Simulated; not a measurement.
# Au6Cd6Ce6ReBr6K2, a composed functional: a self-consistent calculation at fixed positions

Program: an electronic-structure code (development build), plane waves with its own PAW datasets. The cell is a stack of two films. It was generated, and needn't be a real material.

## Input

Lengths are in Å, energies in eV and positions fractional. Keys for the starting density, mixing and convergence are left out.

```yaml
crystal:
  lattice:
    - [7.446035, -0.0068, -0.046089]
    - [-3.728906, 6.569216, -0.014091]
    - [-0.09052, -0.084218, 14.809106]
  atoms:
    - { symbol: Au, position: [0.944528, 0.67315, 0.05149] }
    - { symbol: Au, position: [0.007153, 0.699507, 0.379758] }
    - { symbol: Cd, position: [0.699428, 0.662317, 0.229035] }
    - { symbol: Cd, position: [0.715247, 0.642957, 0.506577] }
    - { symbol: Cd, position: [0.275619, 0.923225, 0.22079] }
    - { symbol: Cd, position: [0.24269, 0.926461, 0.486274] }
    - { symbol: Cd, position: [0.997218, 0.426103, 0.215029] }
    - { symbol: Cd, position: [0.978421, 0.383012, 0.527483] }
    - { symbol: Au, position: [0.30227, 0.355675, 0.226823] }
    - { symbol: Au, position: [0.318547, 0.353241, 0.496547] }
    - { symbol: Au, position: [0.614295, 0.96949, 0.208861] }
    - { symbol: Au, position: [0.627757, 0.999873, 0.522356] }
    - { symbol: Ce, position: [0.417908, 0.663537, 0.074238] }
    - { symbol: Ce, position: [0.383438, 0.671464, 0.368797] }
    - { symbol: Ce, position: [0.580982, 0.238038, 0.070692] }
    - { symbol: Ce, position: [0.544013, 0.229525, 0.361391] }
    - { symbol: Ce, position: [0.008187, 0.074058, 0.072825] }
    - { symbol: Ce, position: [0.015245, 0.072914, 0.355723] }
    - { symbol: Re, position: [0.727369, 0.686392, 0.784398] }
    - { symbol: Br, position: [0.553707, 0.83398, 0.886893] }
    - { symbol: Br, position: [0.054582, 0.785553, 0.891779] }
    - { symbol: Br, position: [0.877791, 0.495166, 0.701259] }
    - { symbol: Br, position: [0.400383, 0.497649, 0.68549] }
    - { symbol: Br, position: [0.898885, 0.00836, 0.712757] }
    - { symbol: Br, position: [0.591417, 0.340362, 0.884272] }
    - { symbol: K, position: [0.040451, 0.325043, 0.887239] }
    - { symbol: K, position: [0.376409, 0.998365, 0.724479] }
kpoints:
  mp_grid: { grid: [3, 3, 2], shift: [0.5, 0.5, 0.0] }
magnetization:
  spin_polarized: false
scf:
  occupations: { method: fermi_dirac }
  lower_state_search: "off"
hamiltonian:
  pseudopotentials: { kind: paw }
  xc: { exchange: { b88: 0.6, slater: 0.4 }, correlation: pbesol }
basis:
  ecutwfc: 420
```

## Result

- Free energy: -196733.1687 eV per cell, -7286.4137 eV per atom (its zero depends on the PAW datasets)
- Energy extrapolated to zero smearing: -196732.2236 eV per cell
- Valence electrons: 381
- k-points at the start of the run: 10
- Spin: not polarised

Electrons near each atom are the smooth valence density's integral over a sphere (radii in Å: Au 1.40, Cd 1.40, Ce 1.40, Re 1.40, Br 1.40, K 1.40). The spheres may overlap, only waves up to 11 Å⁻¹ are summed, and the values aren't ionic charges.

| Atom | Electrons |
|---|---|
| Au 1 | 17.86 |
| Au 2 | 18.09 |
| Cd 3 | 18.88 |
| Cd 4 | 18.74 |
| Cd 5 | 19.04 |
| Cd 6 | 19.11 |
| Cd 7 | 18.82 |
| Cd 8 | 18.72 |
| Au 9 | 18.04 |
| Au 10 | 17.94 |
| Au 11 | 18.12 |
| Au 12 | 17.80 |
| Ce 13 | 9.34 |
| Ce 14 | 9.38 |
| Ce 15 | 9.32 |
| Ce 16 | 9.34 |
| Ce 17 | 9.33 |
| Ce 18 | 9.37 |
| Re 19 | 13.59 |
| Br 20 | 6.12 |
| Br 21 | 6.15 |
| Br 22 | 6.10 |
| Br 23 | 6.07 |
| Br 24 | 6.17 |
| Br 25 | 6.12 |
| K 26 | 7.83 |
| K 27 | 7.81 |

Long-wave Fourier components of the smooth valence density, as its integral over the cell times exp(-iG·r), in electrons:

| h k l | d, Å | Re | Im |
|---|---|---|---|
| 0 0 1 | 14.807 | -47.5 | -88.7 |
| 0 0 2 | 7.404 | 2.51 | -10.9 |
| 0 1 0 | 6.566 | -14.6 | 33.1 |
| 1 -1 0 | 6.482 | 1.67 | -17.7 |
| 1 0 0 | 6.471 | 5.72 | 6.21 |
| 0 1 -1 | 6.027 | -7.95 | 8.35 |
| 0 1 1 | 5.977 | 4.91 | 4.41 |
| 1 0 -1 | 5.966 | 30.2 | 13.9 |
| 1 -1 -1 | 5.949 | 3.93 | -10.6 |
| 1 -1 1 | 5.927 | -2.86 | 9.04 |
| 1 0 1 | 5.895 | -18.0 | 12.4 |
| 0 1 -2 | 4.940 | 9.08 | -6.89 |
| 0 0 3 | 4.936 | -80.8 | 13.7 |
| 1 0 -2 | 4.912 | 6.09 | -9.24 |

This state isn't known to be the ground state.
